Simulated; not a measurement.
# CCe, r2SCAN: a self-consistent calculation at fixed positions

Program: an electronic-structure code (development build), plane waves with its own PAW datasets. The cell is a known structure type with other elements put in, at an estimated volume. It was generated, and needn't be a real material.

## Input

Lengths are in Å, energies in eV and positions fractional. Keys for the starting density, mixing and convergence are left out.

```yaml
crystal:
  lattice:
    - [0.0, 2.574563, 2.574563]
    - [2.574563, 0.0, 2.574563]
    - [2.574563, 2.574563, 0.0]
  atoms:
    - { symbol: C, position: [0.5, 0.5, 0.5] }
    - { symbol: Ce, position: [0.0, 0.0, 0.0] }
kpoints:
  mp_grid: { grid: [6, 6, 6], shift: [0.0, 0.0, 0.0] }
magnetization:
  spin_polarized: false
scf:
  occupations: { method: cold, width: 0.0517 }
  lower_state_search: standard
hamiltonian:
  pseudopotentials: { kind: paw }
  xc: r2scan
basis:
  ecutwfc: 500
```

## Result

- Free energy: -6841.7464 eV per cell, -3420.8732 eV per atom (its zero depends on the PAW datasets)
- Energy extrapolated to zero smearing: -6841.7457 eV per cell
- Valence electrons: 16
- k-points at the start of the run: 16
- Spin: not polarised

Electrons near each atom are the smooth valence density's integral over a sphere (radii in Å: C 1.06, Ce 1.40). The spheres may overlap, only waves up to 11 Å⁻¹ are summed, and the values aren't ionic charges.

| Atom | Electrons |
|---|---|
| C 1 | 3.68 |
| Ce 2 | 9.40 |

Long-wave Fourier components of the smooth valence density, as its integral over the cell times exp(-iG·r), in electrons:

| h k l | d, Å | Re | Im |
|---|---|---|---|
| 0 0 1 | 2.973 | 2.00 | 0.00 |
| 0 1 0 | 2.973 | 2.00 | 0.00 |
| 1 0 0 | 2.973 | 2.00 | 0.00 |
| 1 1 1 | 2.973 | 2.00 | 0.00 |
| 0 1 1 | 2.575 | 5.34 | 0.00 |
| 1 0 1 | 2.575 | 5.34 | 0.00 |
| 1 1 0 | 2.575 | 5.34 | 0.00 |
| 0 1 -1 | 1.821 | 1.63 | 0.00 |
| 1 0 -1 | 1.821 | 1.63 | 0.00 |
| 1 1 2 | 1.821 | 1.63 | 0.00 |
| 1 2 1 | 1.821 | 1.63 | 0.00 |
| 1 -1 0 | 1.821 | 1.63 | 0.00 |
| 2 1 1 | 1.821 | 1.63 | 0.00 |
| 0 1 2 | 1.552 | -0.52 | 0.00 |

This state isn't known to be the ground state.
